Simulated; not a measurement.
# Pt3Sn, PBEsol with spin-orbit coupling: a self-consistent calculation at fixed positions

Program: an electronic-structure code (development build), plane waves with its own PAW datasets. The cell is a known structure type with other elements put in, then strained and with its atoms displaced. It was generated, and needn't be a real material.

## Input

Lengths are in Å, energies in eV and positions fractional. Keys for the starting density, mixing and convergence are left out.

```yaml
crystal:
  lattice:
    - [4.012008, 0.089215, -0.088467]
    - [0.089215, 3.99998, 0.028287]
    - [-0.088467, 0.028287, 4.019854]
  atoms:
    - { symbol: Pt, position: [0.50947, 0.40171, 0.022967] }
    - { symbol: Pt, position: [0.010138, 0.507825, 0.451346] }
    - { symbol: Pt, position: [0.440536, 0.998478, 0.527374] }
    - { symbol: Sn, position: [0.986491, 0.006818, 0.023569] }
kpoints:
  mp_grid: { grid: [5, 5, 5], shift: [0.0, 0.5, 0.0] }
magnetization:
  noncollinear: true
  spin_orbit: true
scf:
  occupations: { method: fermi_dirac }
hamiltonian:
  pseudopotentials: { kind: paw_fr }
  xc: pbesol
basis:
  ecutwfc: 420
```

## Result

- Free energy: -43205.3812 eV per cell, -10801.3453 eV per atom (its zero depends on the PAW datasets)
- Energy extrapolated to zero smearing: -43205.3577 eV per cell
- Valence electrons: 68
- k-points at the start of the run: 63
- Spin: spinor wavefunctions, with every site's spin moment under 0.01 μB

Electrons near each atom are the smooth valence density's integral over a sphere (radii in Å: Pt 1.40, Sn 1.40). The spheres may overlap, only waves up to 11 Å⁻¹ are summed, and the values aren't ionic charges.

| Atom | Electrons |
|---|---|
| Pt 1 | 17.27 |
| Pt 2 | 17.18 |
| Pt 3 | 17.19 |
| Sn 4 | 12.64 |

Long-wave Fourier components of the smooth valence density, as its integral over the cell times exp(-iG·r), in electrons:

| h k l | d, Å | Re | Im |
|---|---|---|---|
| 0 0 1 | 4.017 | -2.85 | -5.17 |
| 1 0 0 | 4.006 | -2.54 | -4.09 |
| 0 1 0 | 3.997 | -0.93 | -7.41 |
| 1 0 -1 | 2.902 | -3.61 | 10.3 |
| 1 1 0 | 2.895 | -3.38 | 3.14 |
| 0 1 1 | 2.855 | -1.75 | -1.92 |
| 0 1 -1 | 2.811 | -0.18 | -11.7 |
| 1 0 1 | 2.775 | -2.19 | 1.16 |
| 1 -1 0 | 2.768 | -4.10 | -8.80 |
| 1 1 -1 | 2.372 | 27.2 | 7.56 |
| 1 1 1 | 2.326 | 29.4 | 5.85 |
| 1 -1 -1 | 2.325 | 27.5 | -0.83 |
| 1 -1 1 | 2.236 | 25.9 | -2.04 |
| 0 0 2 | 2.008 | 22.4 | -1.85 |

This state isn't known to be the ground state.
